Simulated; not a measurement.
# V4Ge2Ga2N2, r2SCAN: a self-consistent calculation at fixed positions

Program: an electronic-structure code (development build), plane waves with its own PAW datasets. The cell is a known structure type with other elements put in, then strained and with its atoms displaced. It was generated, and needn't be a real material.

## Input

Lengths are in Å, energies in eV and positions fractional. Keys for the starting density, mixing and convergence are left out.

```yaml
crystal:
  lattice:
    - [6.202098, -0.011451, -0.037651]
    - [-0.006651, 3.620423, 0.003707]
    - [-2.623082, 0.012519, 7.581761]
  atoms:
    - { symbol: V, position: [0.799909, 0.226173, 0.049644] }
    - { symbol: V, position: [0.183424, 0.772812, 0.963092] }
    - { symbol: V, position: [0.785126, 0.23269, 0.602958] }
    - { symbol: V, position: [0.160067, 0.811741, 0.366266] }
    - { symbol: Ge, position: [0.314101, 0.27594, 0.69893] }
    - { symbol: Ge, position: [0.661195, 0.773946, 0.326233] }
    - { symbol: Ga, position: [0.444541, 0.281204, 0.245117] }
    - { symbol: Ga, position: [0.540431, 0.75681, 0.746518] }
    - { symbol: "N", position: [0.174031, 0.297418, 0.16766] }
    - { symbol: "N", position: [0.792815, 0.777889, 0.805421] }
kpoints:
  mp_grid: { grid: [3, 5, 3], shift: [0.5, 0.0, 0.5] }
magnetization:
  spin_polarized: false
scf:
  occupations: { method: fermi_dirac }
  lower_state_search: "off"
hamiltonian:
  pseudopotentials: { kind: paw }
  xc: r2scan
basis:
  ecutwfc: 500
```

## Result

- Free energy: -28612.5327 eV per cell, -2861.2533 eV per atom (its zero depends on the PAW datasets)
- Energy extrapolated to zero smearing: -28612.2556 eV per cell
- Valence electrons: 116
- k-points at the start of the run: 23
- Spin: not polarised

Electrons near each atom are the smooth valence density's integral over a sphere (radii in Å: V 1.40, Ge 1.40, Ga 1.40, N 1.02). The spheres may overlap, only waves up to 11 Å⁻¹ are summed, and the values aren't ionic charges.

| Atom | Electrons |
|---|---|
| V 1 | 11.66 |
| V 2 | 11.65 |
| V 3 | 11.70 |
| V 4 | 11.62 |
| Ge 5 | 13.18 |
| Ge 6 | 13.28 |
| Ga 7 | 13.62 |
| Ga 8 | 13.98 |
| N 9 | 5.07 |
| N 10 | 5.23 |

Long-wave Fourier components of the smooth valence density, as its integral over the cell times exp(-iG·r), in electrons:

| h k l | d, Å | Re | Im |
|---|---|---|---|
| 0 0 1 | 7.566 | -0.64 | -1.48 |
| 1 0 0 | 5.849 | -13.6 | 0.35 |
| 1 0 -1 | 5.620 | 9.79 | -1.38 |
| 1 0 1 | 4.025 | 5.20 | -6.19 |
| 1 0 -2 | 3.806 | 23.2 | 4.47 |
| 0 0 2 | 3.783 | -22.5 | -0.57 |
| 0 1 0 | 3.620 | 5.26 | -0.28 |
| 0 1 1 | 3.268 | -1.21 | -1.85 |
| 0 1 -1 | 3.263 | -0.96 | 0.51 |
| 2 0 -1 | 3.096 | 12.1 | 6.09 |
| 1 -1 0 | 3.082 | 2.33 | 2.48 |
| 1 1 0 | 3.075 | 5.00 | 4.11 |
| 1 -1 -1 | 3.049 | 2.73 | -0.15 |
| 1 1 -1 | 3.038 | -0.61 | 4.47 |

This state isn't known to be the ground state.
